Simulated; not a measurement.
# F3KMn, a composed functional: a self-consistent calculation at fixed positions

Program: an electronic-structure code (development build), plane waves with its own PAW datasets. The cell matches entry 2102560 of the Crystallography Open Database, at 0.975 times its volume per atom.

## Input

Lengths are in Å, energies in eV and positions fractional. Keys for the starting density, mixing and convergence are left out.

```yaml
crystal:
  lattice:
    - [4.149765, 0.0, 0.0]
    - [0.0, 4.149765, 0.0]
    - [0.0, 0.0, 4.149765]
  atoms:
    - { symbol: F, position: [0.5, 0.0, 0.0] }
    - { symbol: F, position: [0.0, 0.5, 0.0] }
    - { symbol: F, position: [0.0, 0.0, 0.5] }
    - { symbol: K, position: [0.5, 0.5, 0.5] }
    - { symbol: Mn, position: [0.0, 0.0, 0.0], spin: 4.5 }
kpoints:
  mp_grid: { grid: [3, 3, 3], shift: [0, 0, 0] }
magnetization:
  spin_polarized: true
scf:
  occupations: { method: fermi_dirac }
hamiltonian:
  pseudopotentials: { kind: paw }
  xc: { preset: r2scan0, exx: 0.392 }
basis:
  ecutwfc: 500
```

## Result

The hybrid ran on the mesh above. Its free energy and density were then corrected to a 4×4×4 mesh, by adding the change that an r2SCAN run showed between the two meshes.

- Free energy: -7879.0063 eV per cell, -1575.8013 eV per atom (its zero depends on the PAW datasets)
- Valence electrons: 45
- k-points at the start of the run: 4
- Spin: collinear
- Total spin moment of the cell: about 5.0 μB

Electrons near each atom are the smooth valence density's integral over a sphere (radii in Å: F 0.96, K 1.40, Mn 1.40). The spheres may overlap, only waves up to 11 Å⁻¹ are summed, and the values aren't ionic charges. The spin moments are the program's own, from other spheres that don't overlap.

| Atom | Electrons | Spin moment, μB |
|---|---|---|
| F 1 | 6.80 | 0.06 |
| F 2 | 6.80 | 0.06 |
| F 3 | 6.80 | 0.06 |
| K 4 | 7.81 | 0.00 |
| Mn 5 | 14.25 | 4.29 |

Long-wave Fourier components of the smooth valence density, as its integral over the cell times exp(-iG·r), in electrons:

| h k l | d, Å | Re | Im |
|---|---|---|---|
| 0 0 1 | 4.150 | 11.9 | 0.00 |
| 0 1 0 | 4.150 | 11.9 | 0.00 |
| 1 0 0 | 4.150 | 11.9 | 0.00 |
| 0 1 1 | 2.934 | 9.64 | 0.00 |
| 0 1 -1 | 2.934 | 9.64 | 0.00 |
| 1 0 1 | 2.934 | 9.64 | 0.00 |
| 1 0 -1 | 2.934 | 9.64 | 0.00 |
| 1 1 0 | 2.934 | 9.64 | 0.00 |
| 1 -1 0 | 2.934 | 9.64 | 0.00 |
| 1 1 1 | 2.396 | -9.36 | 0.00 |
| 1 1 -1 | 2.396 | -9.36 | 0.00 |
| 1 -1 1 | 2.396 | -9.36 | 0.00 |
| 1 -1 -1 | 2.396 | -9.36 | 0.00 |
| 0 0 2 | 2.075 | 23.7 | 0.00 |

This state isn't known to be the ground state.
